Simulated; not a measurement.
# O8Cl2Cs2, r2SCAN: a self-consistent calculation at fixed positions

Program: an electronic-structure code (development build), plane waves with its own PAW datasets. The cell is a known structure type with other elements put in, at an estimated volume, with no exact symmetry. It was generated, and needn't be a real material.

## Input

Lengths are in Å, energies in eV and positions fractional. Keys for the starting density, mixing and convergence are left out.

```yaml
crystal:
  lattice:
    - [0.06759418, 5.82879244, 0.07116673]
    - [5.71961329, 0.06759418, 0.00444545]
    - [2.88787572, 2.85649051, -7.34679442]
  atoms:
    - { symbol: O, position: [0.662833, 0.450119, 0.1205] }
    - { symbol: O, position: [0.188598, 0.450318, 0.62569] }
    - { symbol: O, position: [0.206172, 0.440072, 0.131433] }
    - { symbol: O, position: [0.19046, 0.928306, 0.61617] }
    - { symbol: O, position: [0.092176, 0.805287, 0.37403] }
    - { symbol: O, position: [0.556005, 0.792329, 0.878391] }
    - { symbol: O, position: [0.537163, 0.803521, 0.3899] }
    - { symbol: O, position: [0.560866, 0.339981, 0.878119] }
    - { symbol: Cl, position: [0.500274, 0.500864, 0.995096] }
    - { symbol: Cl, position: [0.241147, 0.74667, 0.49297] }
    - { symbol: Cs, position: [0.997241, 0.995158, 0.006868] }
    - { symbol: Cs, position: [0.745981, 0.246958, 0.495629] }
kpoints:
  mp_grid: { grid: [4, 4, 3], shift: [0.5, 0.5, 0.0] }
magnetization:
  spin_polarized: false
scf:
  occupations: { method: fermi_dirac, width: 0.0129 }
  lower_state_search: "off"
hamiltonian:
  pseudopotentials: { kind: paw }
  xc: r2scan
basis:
  ecutwfc: 500
```

## Result

- Free energy: -18072.0809 eV per cell, -1506.0067 eV per atom (its zero depends on the PAW datasets)
- Energy extrapolated to zero smearing: -18072.0809 eV per cell
- Valence electrons: 80
- k-points at the start of the run: 24
- Spin: not polarised

Electrons near each atom are the smooth valence density's integral over a sphere (radii in Å: O 0.95, Cl 1.28, Cs 1.40). The spheres may overlap, only waves up to 11 Å⁻¹ are summed, and the values aren't ionic charges.

| Atom | Electrons |
|---|---|
| O 1 | 5.69 |
| O 2 | 5.62 |
| O 3 | 5.58 |
| O 4 | 5.60 |
| O 5 | 5.84 |
| O 6 | 5.69 |
| O 7 | 5.64 |
| O 8 | 5.78 |
| Cl 9 | 8.48 |
| Cl 10 | 8.40 |
| Cs 11 | 6.68 |
| Cs 12 | 6.68 |

Long-wave Fourier components of the smooth valence density, as its integral over the cell times exp(-iG·r), in electrons:

| h k l | d, Å | Re | Im |
|---|---|---|---|
| 0 0 1 | 7.383 | -0.44 | -0.63 |
| 1 0 0 | 5.466 | -7.34 | -7.65 |
| 1 0 1 | 5.375 | -7.45 | 6.79 |
| 0 1 0 | 5.335 | -7.59 | 7.35 |
| 0 1 1 | 5.330 | -6.74 | -6.17 |
| 1 1 1 | 4.130 | 0.87 | -0.75 |
| 1 -1 0 | 4.034 | 0.61 | 0.17 |
| 1 0 -1 | 3.806 | -11.2 | 13.0 |
| 0 1 -1 | 3.732 | -12.7 | -11.5 |
| 0 1 2 | 3.728 | -11.3 | 11.7 |
| 1 0 2 | 3.715 | -12.4 | -11.8 |
| 0 0 2 | 3.692 | 17.9 | 0.29 |
| 1 1 0 | 3.632 | 19.3 | -0.59 |
| 1 1 2 | 3.576 | 19.1 | 0.47 |

This state isn't known to be the ground state.
